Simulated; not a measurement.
# Na4Te2C4, PBE: a self-consistent calculation at fixed positions

Program: an electronic-structure code (development build), plane waves with its own PAW datasets. The cell is strained, with displaced atoms. It was generated, and needn't be a real material.

## Input

Lengths are in Å, energies in eV and positions fractional. Keys for the starting density, mixing and convergence are left out.

```yaml
crystal:
  lattice:
    - [-5.552377, -0.049378, 5.733194]
    - [2.891607, -2.932348, 3.006673]
    - [2.937978, 2.975713, 3.003667]
  atoms:
    - { symbol: Na, position: [0.117814, 0.603986, 0.636823] }
    - { symbol: Na, position: [0.617492, 0.115459, 0.136246] }
    - { symbol: Na, position: [0.378758, 0.864269, 0.891887] }
    - { symbol: Na, position: [0.876775, 0.379031, 0.38094] }
    - { symbol: Te, position: [0.231816, 0.257709, 0.22035] }
    - { symbol: Te, position: [0.74726, 0.724443, 0.757462] }
    - { symbol: C, position: [0.448716, 0.456465, 0.446546] }
    - { symbol: C, position: [0.939918, 0.945982, 0.942297] }
    - { symbol: C, position: [0.048922, 0.052334, 0.048099] }
    - { symbol: C, position: [0.563816, 0.554814, 0.564836] }
kpoints:
  mp_grid: { grid: [3, 4, 4], shift: [0.5, 0.0, 0.0] }
magnetization:
  spin_polarized: false
scf:
  occupations: { method: fermi_dirac }
  lower_state_search: "off"
hamiltonian:
  pseudopotentials: { kind: paw }
  xc: pbe
basis:
  ecutwfc: 420
```

## Result

- Free energy: -20905.9325 eV per cell, -2090.5932 eV per atom (its zero depends on the PAW datasets)
- Energy extrapolated to zero smearing: -20905.9324 eV per cell
- Valence electrons: 84
- k-points at the start of the run: 26
- Spin: not polarised

Electrons near each atom are the smooth valence density's integral over a sphere (radii in Å: Na 1.40, Te 1.40, C 1.06). The spheres may overlap, only waves up to 11 Å⁻¹ are summed, and the values aren't ionic charges.

| Atom | Electrons |
|---|---|
| Na 1 | 8.23 |
| Na 2 | 8.20 |
| Na 3 | 8.21 |
| Na 4 | 8.23 |
| Te 5 | 14.18 |
| Te 6 | 14.26 |
| C 7 | 4.02 |
| C 8 | 4.19 |
| C 9 | 4.23 |
| C 10 | 4.15 |

Long-wave Fourier components of the smooth valence density, as its integral over the cell times exp(-iG·r), in electrons:

| h k l | d, Å | Re | Im |
|---|---|---|---|
| 1 0 0 | 7.977 | 1.38 | 0.69 |
| 0 0 1 | 4.851 | 3.41 | 0.23 |
| 0 1 0 | 4.802 | -3.59 | 0.18 |
| 0 1 1 | 4.184 | -12.9 | -3.09 |
| 1 1 0 | 4.166 | -16.0 | -3.12 |
| 1 0 1 | 4.159 | -14.8 | -3.05 |
| 1 0 -1 | 4.130 | 6.43 | -2.66 |
| 1 -1 0 | 4.064 | 5.90 | 1.69 |
| 2 0 0 | 3.988 | -11.8 | -2.93 |
| 1 1 1 | 3.754 | -0.74 | 0.01 |
| 1 -1 -1 | 3.659 | -0.25 | -0.28 |
| 2 1 0 | 3.111 | -0.49 | 0.46 |
| 2 0 1 | 3.093 | -3.14 | 0.06 |
| 2 0 -1 | 3.069 | -0.59 | 0.56 |

This state isn't known to be the ground state.
